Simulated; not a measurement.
# F6ZrPb, r2SCAN: a self-consistent calculation at fixed positions

Program: an electronic-structure code (development build), plane waves with its own PAW datasets. The cell is a known structure type with other elements put in, at an estimated volume, with no exact symmetry. It was generated, and needn't be a real material.

## Input

Lengths are in Å, energies in eV and positions fractional. Keys for the starting density, mixing and convergence are left out.

```yaml
crystal:
  lattice:
    - [4.53418796, 0.00256423, 0.08653226]
    - [-0.53667594, 4.58849103, -0.05342044]
    - [-0.45443433, -0.66241679, 4.60972213]
  atoms:
    - { symbol: F, position: [0.287867, 0.281818, 0.893709] }
    - { symbol: F, position: [0.860209, 0.254545, 0.240695] }
    - { symbol: F, position: [0.238594, 0.858843, 0.261325] }
    - { symbol: F, position: [0.716951, 0.710129, 0.1062] }
    - { symbol: F, position: [0.722979, 0.14309, 0.732948] }
    - { symbol: F, position: [0.150069, 0.748915, 0.737364] }
    - { symbol: Zr, position: [0.532542, 0.4888, 0.496088] }
    - { symbol: Pb, position: [0.988519, 0.982284, 0.99595] }
kpoints:
  mp_grid: { grid: [4, 4, 4], shift: [0.5, 0.0, 0.0] }
magnetization:
  spin_polarized: false
scf:
  occupations: { method: fermi_dirac }
  lower_state_search: "off"
hamiltonian:
  pseudopotentials: { kind: paw }
  xc: r2scan
basis:
  ecutwfc: 500
```

## Result

- Free energy: -20968.4311 eV per cell, -2621.0539 eV per atom (its zero depends on the PAW datasets)
- Energy extrapolated to zero smearing: -20968.3886 eV per cell
- Valence electrons: 68
- k-points at the start of the run: 32
- Spin: not polarised

Electrons near each atom are the smooth valence density's integral over a sphere (radii in Å: F 0.96, Zr 1.40, Pb 1.40). The spheres may overlap, only waves up to 11 Å⁻¹ are summed, and the values aren't ionic charges.

| Atom | Electrons |
|---|---|
| F 1 | 6.82 |
| F 2 | 6.96 |
| F 3 | 6.90 |
| F 4 | 6.91 |
| F 5 | 6.84 |
| F 6 | 6.93 |
| Zr 7 | 9.69 |
| Pb 8 | 14.34 |

Long-wave Fourier components of the smooth valence density, as its integral over the cell times exp(-iG·r), in electrons:

| h k l | d, Å | Re | Im |
|---|---|---|---|
| 0 0 1 | 4.611 | 10.5 | 0.10 |
| 0 1 0 | 4.536 | 6.72 | 0.43 |
| 1 0 0 | 4.484 | 6.32 | 2.06 |
| 0 1 -1 | 3.510 | 8.11 | 0.10 |
| 1 -1 0 | 3.416 | 7.86 | -3.69 |
| 1 0 -1 | 3.381 | 8.15 | 1.05 |
| 1 0 1 | 3.070 | 15.8 | -1.60 |
| 0 1 1 | 3.014 | 14.7 | 1.13 |
| 1 1 0 | 3.002 | 19.6 | 1.09 |
| 1 -1 1 | 2.800 | 10.9 | 0.55 |
| 1 1 -1 | 2.729 | 9.51 | 1.77 |
| 1 -1 -1 | 2.693 | 10.4 | 2.10 |
| 1 1 1 | 2.345 | -20.3 | 0.43 |
| 0 0 2 | 2.306 | -6.45 | -1.13 |

This state isn't known to be the ground state.
